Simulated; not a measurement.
# BeCl4, ωPBEh: a self-consistent calculation at fixed positions

Program: an electronic-structure code (development build), plane waves with its own PAW datasets. The system is an isolated atom, molecule or cluster in a periodic box.

## Input

Lengths are in Å, energies in eV and positions fractional. Keys for the starting density, mixing and convergence are left out.

```yaml
crystal:
  lattice:
    - [10.492097, 0.0, 0.0]
    - [0.0, 10.492097, 0.0]
    - [0.0, 0.0, 10.492097]
  atoms:
    - { symbol: Be, position: [0.5, 0.5, 0.5] }
    - { symbol: Cl, position: [0.607082072, 0.607082072, 0.607082072] }
    - { symbol: Cl, position: [0.607082072, 0.392917928, 0.392917928] }
    - { symbol: Cl, position: [0.392917928, 0.607082072, 0.392917928] }
    - { symbol: Cl, position: [0.392917928, 0.392917928, 0.607082072] }
kpoints:
  mp_grid: { grid: [1, 1, 1], shift: [0, 0, 0] }
magnetization:
  spin_polarized: false
scf:
  occupations: { method: fermi_dirac, width: 0.0743 }
hamiltonian:
  pseudopotentials: { kind: paw }
  xc: wpbeh
basis:
  ecutwfc: 420
```

## Result

- Free energy: -4417.3648 eV per cell, -883.4730 eV per atom (its zero depends on the PAW datasets)
- Valence electrons: 30
- k-points at the start of the run: 1
- Spin: not polarised

Electrons near each atom are the smooth valence density's integral over a sphere (radii in Å: Be 1.31, Cl 1.28). The spheres may overlap, only waves up to 11 Å⁻¹ are summed, and the values aren't ionic charges.

| Atom | Electrons |
|---|---|
| Be 1 | 3.13 |
| Cl 2 | 6.10 |
| Cl 3 | 6.10 |
| Cl 4 | 6.10 |
| Cl 5 | 6.10 |

Long-wave Fourier components of the smooth valence density, as its integral over the cell times exp(-iG·r), in electrons:

| h k l | d, Å | Re | Im |
|---|---|---|---|
| 0 0 1 | 10.492 | -22.4 | 0.00 |
| 0 1 0 | 10.492 | -22.4 | 0.00 |
| 1 0 0 | 10.492 | -22.4 | 0.00 |
| 0 1 1 | 7.419 | 16.8 | 0.00 |
| 0 1 -1 | 7.419 | 16.8 | 0.00 |
| 1 0 1 | 7.419 | 16.8 | 0.00 |
| 1 0 -1 | 7.419 | 16.8 | 0.00 |
| 1 1 0 | 7.419 | 16.8 | 0.00 |
| 1 -1 0 | 7.419 | 16.8 | 0.00 |
| 1 1 1 | 6.058 | -12.6 | -5.67 |
| 1 1 -1 | 6.058 | -12.6 | 5.67 |
| 1 -1 1 | 6.058 | -12.6 | 5.67 |
| 1 -1 -1 | 6.058 | -12.6 | -5.67 |
| 0 0 2 | 5.246 | 6.23 | 0.00 |

This state isn't known to be the ground state.
